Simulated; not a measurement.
# RbO3Cl, PBE: a self-consistent calculation at fixed positions

Program: an electronic-structure code (development build), plane waves with its own PAW datasets. The cell is strained, with displaced atoms. It was generated, and needn't be a real material.

## Input

Lengths are in Å, energies in eV and positions fractional. Keys for the starting density, mixing and convergence are left out.

```yaml
crystal:
  lattice:
    - [3.02191, 1.73795, 2.750801]
    - [-3.104126, 1.898845, 2.738863]
    - [0.098232, -3.583471, 2.710411]
  atoms:
    - { symbol: Rb, position: [0.015654, 0.011587, 0.990931] }
    - { symbol: O, position: [0.532364, 0.13121, 0.521084] }
    - { symbol: O, position: [0.530563, 0.541778, 0.132887] }
    - { symbol: O, position: [0.15193, 0.54291, 0.518203] }
    - { symbol: Cl, position: [0.477473, 0.489165, 0.462129] }
kpoints:
  mp_grid: { grid: [4, 4, 4], shift: [0.0, 0.0, 0.0] }
magnetization:
  spin_polarized: false
scf:
  occupations: { method: fermi_dirac }
  lower_state_search: "off"
hamiltonian:
  pseudopotentials: { kind: paw }
  xc: pbe
basis:
  ecutwfc: 420
```

## Result

- Free energy: -6044.9535 eV per cell, -1208.9907 eV per atom (its zero depends on the PAW datasets)
- Energy extrapolated to zero smearing: -6044.9535 eV per cell
- Valence electrons: 34
- k-points at the start of the run: 36
- Spin: not polarised

Electrons near each atom are the smooth valence density's integral over a sphere (radii in Å: Rb 1.40, O 0.95, Cl 1.28). The spheres may overlap, only waves up to 11 Å⁻¹ are summed, and the values aren't ionic charges.

| Atom | Electrons |
|---|---|
| Rb 1 | 7.45 |
| O 2 | 5.66 |
| O 3 | 5.85 |
| O 4 | 5.93 |
| Cl 5 | 8.59 |

Long-wave Fourier components of the smooth valence density, as the integral over the cell of the density times exp(-iG·r), in electrons:

| h k l | d, Å | Re | Im |
|---|---|---|---|
| 0 1 0 | 4.542 | -5.22 | -1.89 |
| 0 0 1 | 4.481 | -5.50 | -3.34 |
| 1 0 0 | 4.417 | -5.96 | -3.42 |
| 1 1 0 | 3.285 | 8.21 | 6.25 |
| 1 0 1 | 3.271 | 7.64 | 7.58 |
| 0 1 1 | 3.206 | 7.30 | 7.05 |
| 0 1 -1 | 3.174 | 4.82 | -1.38 |
| 1 -1 0 | 3.060 | 4.78 | 0.64 |
| 1 0 -1 | 3.033 | 5.20 | -0.64 |
| 1 1 1 | 2.733 | 4.93 | -13.3 |
| 1 -1 1 | 2.582 | 10.1 | -4.35 |
| 1 1 -1 | 2.573 | 8.69 | -5.80 |
| 1 -1 -1 | 2.475 | 9.15 | 3.61 |
| 0 2 0 | 2.271 | 10.2 | -7.38 |

This state isn't known to be the ground state.
